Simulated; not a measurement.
# NiS2H2, a composed functional: a self-consistent calculation at fixed positions

Program: an electronic-structure code (development build), plane waves with its own PAW datasets. The cell is a known structure type with other elements put in, at an estimated volume. It was generated, and needn't be a real material.

## Input

Lengths are in Å, energies in eV and positions fractional. Keys for the starting density, mixing and convergence are left out.

```yaml
crystal:
  lattice:
    - [3.738226, 0.0, 0.0]
    - [-1.869113, 3.237401, 0.0]
    - [0.0, 0.0, 5.506674]
  atoms:
    - { symbol: Ni, position: [0.0, 0.0, 0.0] }
    - { symbol: S, position: [0.3333, 0.6667, 0.2153] }
    - { symbol: S, position: [0.6667, 0.3333, 0.7847] }
    - { symbol: H, position: [0.3333, 0.6667, 0.4537] }
    - { symbol: H, position: [0.6667, 0.3333, 0.5463] }
kpoints:
  mp_grid: { grid: [6, 6, 3], shift: [0.0, 0.0, 0.5] }
magnetization:
  spin_polarized: false
scf:
  occupations: { method: fermi_dirac }
  lower_state_search: "off"
hamiltonian:
  pseudopotentials: { kind: paw }
  xc: { exchange: { rpbe: 0.48, b88: 0.52 }, correlation: vwn5 }
basis:
  ecutwfc: 420
```

## Result

- Free energy: -7755.2879 eV per cell, -1551.0576 eV per atom (its zero depends on the PAW datasets)
- Energy extrapolated to zero smearing: -7755.2203 eV per cell
- Valence electrons: 32
- k-points at the start of the run: 34
- Spin: not polarised

Electrons near each atom are the smooth valence density's integral over a sphere (radii in Å: Ni 1.38, S 1.32, H 0.66). The spheres may overlap, only waves up to 11 Å⁻¹ are summed, and the values aren't ionic charges.

| Atom | Electrons |
|---|---|
| Ni 1 | 17.48 |
| S 2 | 5.58 |
| S 3 | 5.58 |
| H 4 | 0.81 |
| H 5 | 0.81 |

Long-wave Fourier components of the smooth valence density, as its integral over the cell times exp(-iG·r), in electrons:

| h k l | d, Å | Re | Im |
|---|---|---|---|
| 0 0 1 | 5.507 | 16.8 | 0.00 |
| 0 1 0 | 3.237 | 10.5 | 0.00 |
| 1 0 0 | 3.237 | 10.5 | 0.00 |
| 1 -1 0 | 3.237 | 10.5 | 0.00 |
| 0 1 1 | 2.791 | 17.4 | 0.00 |
| 0 1 -1 | 2.791 | 8.97 | 0.00 |
| 1 0 1 | 2.791 | 8.97 | 0.00 |
| 1 0 -1 | 2.791 | 17.4 | 0.00 |
| 1 -1 1 | 2.791 | 17.4 | 0.00 |
| 1 -1 -1 | 2.791 | 8.97 | 0.00 |
| 0 0 2 | 2.753 | 9.74 | 0.00 |
| 0 1 2 | 2.097 | 11.8 | 0.00 |
| 0 1 -2 | 2.097 | 11.2 | 0.00 |
| 1 0 2 | 2.097 | 11.2 | 0.00 |

This state isn't known to be the ground state.
